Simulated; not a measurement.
# NiO2H2, HSE06: a self-consistent calculation at fixed positions

Program: an electronic-structure code (development build), plane waves with its own PAW datasets. The cell is strained, with displaced atoms. It was generated, and needn't be a real material.

## Input

Lengths are in Å, energies in eV and positions fractional. Keys for the starting density, mixing and convergence are left out.

```yaml
crystal:
  lattice:
    - [3.082237, 0.032821, 0.015742]
    - [-1.512695, 2.640644, 0.038042]
    - [0.023189, 0.078096, 4.674741]
  atoms:
    - { symbol: Ni, position: [0.033565, 0.018304, 0.005981], spin: 2.0 }
    - { symbol: O, position: [0.347763, 0.681191, 0.188289] }
    - { symbol: O, position: [0.664652, 0.339706, 0.782821] }
    - { symbol: H, position: [0.33542, 0.676999, 0.443407] }
    - { symbol: H, position: [0.652928, 0.300395, 0.549299] }
kpoints:
  mp_grid: { grid: [7, 7, 4], shift: [0, 0, 0] }
magnetization:
  spin_polarized: true
scf:
  occupations: { method: fermi_dirac }
hamiltonian:
  pseudopotentials: { kind: paw }
  xc: hse06
basis:
  ecutwfc: 420
```

## Result

- Free energy: -7003.5423 eV per cell, -1400.7085 eV per atom (its zero depends on the PAW datasets)
- Energy extrapolated to zero smearing: -7003.5423 eV per cell
- Valence electrons: 32
- k-points at the start of the run: 99
- Spin: collinear
- Total spin moment of the cell: about 2.0 μB

Electrons near each atom are the smooth valence density's integral over a sphere (radii in Å: Ni 1.38, O 0.95, H 0.66). The spheres may overlap, only waves up to 11 Å⁻¹ are summed, and the values aren't ionic charges. The spin moments are the program's own, from other spheres that don't overlap.

| Atom | Electrons | Spin moment, μB |
|---|---|---|
| Ni 1 | 18.00 | 1.68 |
| O 2 | 5.79 | 0.09 |
| O 3 | 5.80 | 0.07 |
| H 4 | 0.65 | 0.00 |
| H 5 | 0.79 | 0.00 |

Long-wave Fourier components of the smooth valence density, as its integral over the cell times exp(-iG·r), in electrons:

| h k l | d, Å | Re | Im |
|---|---|---|---|
| 0 0 1 | 4.673 | 17.5 | -0.30 |
| 1 0 0 | 2.690 | 7.50 | -2.50 |
| 0 1 0 | 2.655 | 8.37 | -1.23 |
| 1 -1 0 | 2.641 | 8.20 | -1.31 |
| 1 0 1 | 2.357 | 4.55 | -3.30 |
| 0 1 1 | 2.343 | 17.3 | -1.62 |
| 0 0 2 | 2.336 | 6.18 | -1.98 |
| 1 -1 -1 | 2.308 | 4.79 | -0.22 |
| 1 0 -1 | 2.306 | 16.7 | -2.61 |
| 1 -1 1 | 2.291 | 17.1 | -0.96 |
| 0 1 -1 | 2.276 | 4.70 | 0.19 |
| 1 0 2 | 1.787 | 9.16 | -2.70 |
| 0 1 2 | 1.784 | 13.3 | -1.34 |
| 1 -1 -2 | 1.758 | 9.00 | -0.13 |

This state isn't known to be the ground state.
